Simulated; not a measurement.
# As2Pt6Se6, PBE: a self-consistent calculation at fixed positions

Program: an electronic-structure code (development build), plane waves with its own PAW datasets. The cell is a known structure type with other elements put in, at an estimated volume. It was generated, and needn't be a real material.

## Input

Lengths are in Å, energies in eV and positions fractional. Keys for the starting density, mixing and convergence are left out.

```yaml
crystal:
  lattice:
    - [5.444778, 3.143544, 2.813869]
    - [-5.444778, 3.143544, 2.813869]
    - [0.0, -6.287088, 2.813869]
  atoms:
    - { symbol: As, position: [0.0, 0.0, 0.0] }
    - { symbol: As, position: [0.5, 0.5, 0.5] }
    - { symbol: Pt, position: [0.4789, 0.2835, 0.9216] }
    - { symbol: Pt, position: [0.9216, 0.4789, 0.2835] }
    - { symbol: Pt, position: [0.2835, 0.9216, 0.4789] }
    - { symbol: Pt, position: [0.4216, 0.7835, 0.9789] }
    - { symbol: Pt, position: [0.7835, 0.9789, 0.4216] }
    - { symbol: Pt, position: [0.9789, 0.4216, 0.7835] }
    - { symbol: Se, position: [0.5819, 0.2462, 0.2717] }
    - { symbol: Se, position: [0.2717, 0.5819, 0.2462] }
    - { symbol: Se, position: [0.2462, 0.2717, 0.5819] }
    - { symbol: Se, position: [0.7717, 0.7462, 0.0819] }
    - { symbol: Se, position: [0.7462, 0.0819, 0.7717] }
    - { symbol: Se, position: [0.0819, 0.7717, 0.7462] }
kpoints:
  mp_grid: { grid: [3, 3, 3], shift: [0.5, 0.5, 0.5] }
magnetization:
  spin_polarized: false
scf:
  occupations: { method: fermi_dirac }
  lower_state_search: "off"
hamiltonian:
  pseudopotentials: { kind: paw }
  xc: pbe
basis:
  ecutwfc: 420
```

## Result

- Free energy: -117660.2643 eV per cell, -8404.3046 eV per atom (its zero depends on the PAW datasets)
- Energy extrapolated to zero smearing: -117660.0592 eV per cell
- Valence electrons: 234
- k-points at the start of the run: 6
- Spin: not polarised

Electrons near each atom are the smooth valence density's integral over a sphere (radii in Å: As 1.40, Pt 1.40, Se 1.40). The spheres may overlap, only waves up to 11 Å⁻¹ are summed, and the values aren't ionic charges.

| Atom | Electrons |
|---|---|
| As 1 | 14.20 |
| As 2 | 14.20 |
| Pt 3 | 16.88 |
| Pt 4 | 16.88 |
| Pt 5 | 16.88 |
| Pt 6 | 16.88 |
| Pt 7 | 16.88 |
| Pt 8 | 16.88 |
| Se 9 | 15.21 |
| Se 10 | 15.21 |
| Se 11 | 15.21 |
| Se 12 | 15.21 |
| Se 13 | 15.21 |
| Se 14 | 15.21 |

Long-wave Fourier components of the smooth valence density, as its integral over the cell times exp(-iG·r), in electrons:

| h k l | d, Å | Re | Im |
|---|---|---|---|
| 0 1 -1 | 5.445 | -9.23 | 0.00 |
| 1 0 -1 | 5.445 | -9.23 | 0.00 |
| 1 -1 0 | 5.445 | -9.23 | 0.00 |
| 1 1 0 | 3.853 | 12.9 | 29.7 |
| 1 0 1 | 3.853 | 12.9 | 29.7 |
| 0 1 1 | 3.853 | 12.9 | 29.7 |
| 0 1 -2 | 3.284 | 22.8 | 10.2 |
| 0 2 -1 | 3.284 | -22.8 | 10.2 |
| 2 0 -1 | 3.284 | 22.8 | -10.2 |
| 1 0 -2 | 3.284 | -22.8 | -10.2 |
| 1 -2 0 | 3.284 | 22.8 | 10.2 |
| 2 -1 0 | 3.284 | -22.8 | 10.2 |
| 0 2 0 | 3.145 | 2.13 | 20.0 |
| 2 0 0 | 3.145 | 2.13 | 20.0 |

This state isn't known to be the ground state.
